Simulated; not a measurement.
# Cr2N2, PBE +U: a self-consistent calculation at fixed positions

Program: an electronic-structure code (development build), plane waves with its own PAW datasets. The cell is a known structure type with other elements put in, at an estimated volume. It was generated, and needn't be a real material.

## Input

Lengths are in Å, energies in eV and positions fractional. Keys for the starting density, mixing and convergence are left out.

```yaml
crystal:
  lattice:
    - [4.1326749, 2.06633745, 2.06633745]
    - [2.06633745, 4.1326749, 2.06633745]
    - [2.06633745, 2.06633745, 4.1326749]
  atoms:
    - { symbol: Cr, position: [0.0, 0.0, 0.0], spin: 3.0 }
    - { symbol: Cr, position: [0.5, 0.5, 0.5], spin: -3.0 }
    - { symbol: "N", position: [0.25, 0.25, 0.25] }
    - { symbol: "N", position: [0.75, 0.75, 0.75] }
kpoints:
  mp_grid: { grid: [7, 7, 7], shift: [0.0, 0.0, 0.0] }
magnetization:
  spin_polarized: true
scf:
  occupations: { method: fermi_dirac, width: 0.0114 }
hamiltonian:
  pseudopotentials: { kind: paw }
  xc: pbe
  hubbard:
    projectors: all-electron-ortho-atomic
    sites: [{ species: Cr, l: d, u_eff: 2.8 }]
basis:
  ecutwfc: 420
```

## Result

- Free energy: -7521.4690 eV per cell, -1880.3672 eV per atom (its zero depends on the PAW datasets)
- Energy extrapolated to zero smearing: -7521.4690 eV per cell
- Valence electrons: 38
- k-points at the start of the run: 44
- Spin: collinear
- Total spin moment of the cell: about 0.0 μB

Electrons near each atom are the smooth valence density's integral over a sphere (radii in Å: Cr 1.40, N 1.02). The spheres may overlap, only waves up to 11 Å⁻¹ are summed, and the values aren't ionic charges. The spin moments are the program's own, from other spheres that don't overlap.

| Atom | Electrons | Spin moment, μB |
|---|---|---|
| Cr 1 | 14.06 | 2.44 |
| Cr 2 | 14.06 | -2.44 |
| N 3 | 5.08 | 0.00 |
| N 4 | 5.08 | 0.00 |

Long-wave Fourier components of the smooth valence density, as its integral over the cell times exp(-iG·r), in electrons:

| h k l | d, Å | Re | Im |
|---|---|---|---|
| 0 1 1 | 2.386 | 10.2 | 0.00 |
| 1 0 1 | 2.386 | 10.2 | 0.00 |
| 1 1 0 | 2.386 | 10.2 | 0.00 |
| 2 2 2 | 2.386 | 10.3 | 0.00 |
| 1 1 2 | 2.066 | 18.1 | 0.00 |
| 1 2 1 | 2.066 | 18.1 | 0.00 |
| 2 1 1 | 2.066 | 18.1 | 0.00 |
| 0 1 -1 | 1.461 | 10.5 | 0.00 |
| 1 0 -1 | 1.461 | 10.5 | 0.00 |
| 1 -1 0 | 1.461 | 10.5 | 0.00 |
| 2 3 3 | 1.461 | 10.5 | 0.00 |
| 3 2 3 | 1.461 | 10.5 | 0.00 |
| 3 3 2 | 1.461 | 10.5 | 0.00 |
| 0 0 2 | 1.246 | 5.14 | 0.00 |

This state isn't known to be the ground state.
